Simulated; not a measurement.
# Ga2H2Sr, HSE06 with spin-orbit coupling: a self-consistent calculation at fixed positions

Program: an electronic-structure code (development build), plane waves with its own PAW datasets. The cell is strained, with displaced atoms. It was generated, and needn't be a real material.

## Input

Lengths are in Å, energies in eV and positions fractional. Keys for the starting density, mixing and convergence are left out.

```yaml
crystal:
  lattice:
    - [2.209569, 3.815117, 0.149042]
    - [-2.168514, 3.791414, 0.226358]
    - [-0.082698, 0.231824, 4.591487]
  atoms:
    - { symbol: Ga, position: [0.294249, 0.36168, 0.481679] }
    - { symbol: Ga, position: [0.673169, 0.687751, 0.538098] }
    - { symbol: H, position: [0.327871, 0.368229, 0.096728] }
    - { symbol: H, position: [0.669722, 0.687106, 0.892334] }
    - { symbol: Sr, position: [0.024505, 0.964287, 0.005148] }
kpoints:
  mp_grid: { grid: [3, 3, 2], shift: [0, 0, 0] }
magnetization:
  noncollinear: true
  spin_orbit: true
scf:
  occupations: { method: fermi_dirac }
hamiltonian:
  pseudopotentials: { kind: paw_fr }
  xc: hse06
basis:
  ecutwfc: 420
```

## Result

The hybrid ran on the mesh above. Its free energy and density were then corrected to a 5×5×4 mesh, by adding the change that a PBE run showed between the two meshes.

- Free energy: -11145.2464 eV per cell, -2229.0493 eV per atom (its zero depends on the PAW datasets)
- Valence electrons: 38
- k-points at the start of the run: 10
- Spin: spinor wavefunctions, with every site's spin moment under 0.01 μB

Electrons near each atom are the smooth valence density's integral over a sphere (radii in Å: Ga 1.40, H 0.66, Sr 1.40). The spheres may overlap, only waves up to 11 Å⁻¹ are summed, and the values aren't ionic charges.

| Atom | Electrons |
|---|---|
| Ga 1 | 12.23 |
| Ga 2 | 12.32 |
| H 3 | 0.67 |
| H 4 | 0.69 |
| Sr 5 | 8.05 |

Long-wave Fourier components of the smooth valence density, as its integral over the cell times exp(-iG·r), in electrons:

| h k l | d, Å | Re | Im |
|---|---|---|---|
| 0 0 1 | 4.572 | -13.4 | 1.16 |
| 1 0 0 | 3.812 | -2.55 | -1.70 |
| 1 1 0 | 3.789 | -7.17 | 1.20 |
| 0 1 0 | 3.767 | -5.66 | 3.11 |
| 1 1 1 | 3.072 | 18.4 | -1.38 |
| 0 1 1 | 3.031 | 9.67 | -0.34 |
| 1 0 1 | 2.955 | 6.78 | -0.77 |
| 1 0 -1 | 2.901 | 13.9 | 1.01 |
| 0 1 -1 | 2.798 | 15.6 | -0.06 |
| 1 1 -1 | 2.784 | 10.8 | 0.75 |
| 0 0 2 | 2.286 | 17.8 | -1.97 |
| 2 1 0 | 2.200 | 18.2 | 0.30 |
| 1 -1 0 | 2.188 | 17.7 | 2.86 |
| 1 2 0 | 2.175 | 18.0 | -2.60 |

This state isn't known to be the ground state.
